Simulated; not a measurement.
# Zn2Al4O8, PBE: a self-consistent calculation at fixed positions

Program: an electronic-structure code (development build), plane waves with its own PAW datasets. The cell is a slab in vacuum. It was generated, and needn't be a real material.

## Input

Lengths are in Å, energies in eV and positions fractional. Keys for the starting density, mixing and convergence are left out.

```yaml
crystal:
  lattice:
    - [5.60598, 0.0, 0.0]
    - [2.839578, -4.822997, 0.0]
    - [0.0, 0.0, 20.46842797]
  atoms:
    - { symbol: Zn, position: [0.095247, 0.074572, 0.44599385] }
    - { symbol: Zn, position: [0.438288, 0.39046, 0.50051885] }
    - { symbol: Al, position: [0.937216, 0.896847, 0.58051376] }
    - { symbol: Al, position: [0.429949, 0.888658, 0.58445653] }
    - { symbol: Al, position: [0.938872, 0.372944, 0.58472629] }
    - { symbol: Al, position: [0.75894, 0.754596, 0.46841808] }
    - { symbol: O, position: [0.589227, 0.566846, 0.53168945] }
    - { symbol: O, position: [0.412309, 0.914329, 0.41551675] }
    - { symbol: O, position: [0.579442, 0.064632, 0.52624643] }
    - { symbol: O, position: [0.096546, 0.063074, 0.5290866] }
    - { symbol: O, position: [0.107766, 0.556507, 0.52451268] }
    - { symbol: O, position: [0.925966, 0.914355, 0.41989916] }
    - { symbol: O, position: [0.416954, 0.415299, 0.417038] }
    - { symbol: O, position: [0.918832, 0.419775, 0.41527371] }
kpoints:
  mp_grid: { grid: [4, 4, 1], shift: [0.5, 0.0, 0.0] }
magnetization:
  spin_polarized: false
scf:
  occupations: { method: gaussian, width: 0.2267 }
  lower_state_search: "off"
hamiltonian:
  pseudopotentials: { kind: paw }
  xc: pbe
efield:
  axis: 3
  dipole_correction: true
basis:
  ecutwfc: 420
```

## Result

- Free energy: -13316.7501 eV per cell, -951.1964 eV per atom (its zero depends on the PAW datasets)
- Energy extrapolated to zero smearing: -13316.6373 eV per cell
- Valence electrons: 84
- k-points at the start of the run: 8
- Spin: not polarised

Electrons near each atom are the smooth valence density's integral over a sphere (radii in Å: Zn 1.40, Al 1.40, O 0.95). The spheres may overlap, only waves up to 11 Å⁻¹ are summed, and the values aren't ionic charges.

| Atom | Electrons |
|---|---|
| Zn 1 | 14.20 |
| Zn 2 | 14.49 |
| Al 3 | 2.56 |
| Al 4 | 2.67 |
| Al 5 | 2.52 |
| Al 6 | 3.23 |
| O 7 | 5.85 |
| O 8 | 5.60 |
| O 9 | 5.91 |
| O 10 | 5.93 |
| O 11 | 5.85 |
| O 12 | 5.63 |
| O 13 | 5.36 |
| O 14 | 5.52 |

Long-wave Fourier components of the smooth valence density, as its integral over the cell times exp(-iG·r), in electrons:

| h k l | d, Å | Re | Im |
|---|---|---|---|
| 0 0 1 | 20.468 | -77.5 | -8.07 |
| 0 0 2 | 10.234 | 60.2 | 13.9 |
| 0 0 3 | 6.823 | -37.9 | -15.5 |
| 0 0 4 | 5.117 | 17.0 | 11.6 |
| 1 1 0 | 4.863 | 7.73 | -1.55 |
| 1 0 0 | 4.831 | 0.12 | -8.93 |
| 0 1 0 | 4.823 | 2.38 | -8.59 |
| 1 1 1 | 4.731 | -9.60 | -0.81 |
| 1 1 -1 | 4.731 | -5.51 | 2.06 |
| 1 0 1 | 4.702 | -1.46 | 6.26 |
| 1 0 -1 | 4.702 | 2.57 | 11.0 |
| 0 1 1 | 4.694 | -3.24 | 6.23 |
| 0 1 -1 | 4.694 | -0.17 | 10.7 |
| 1 1 2 | 4.392 | 10.9 | 4.45 |

This state isn't known to be the ground state.
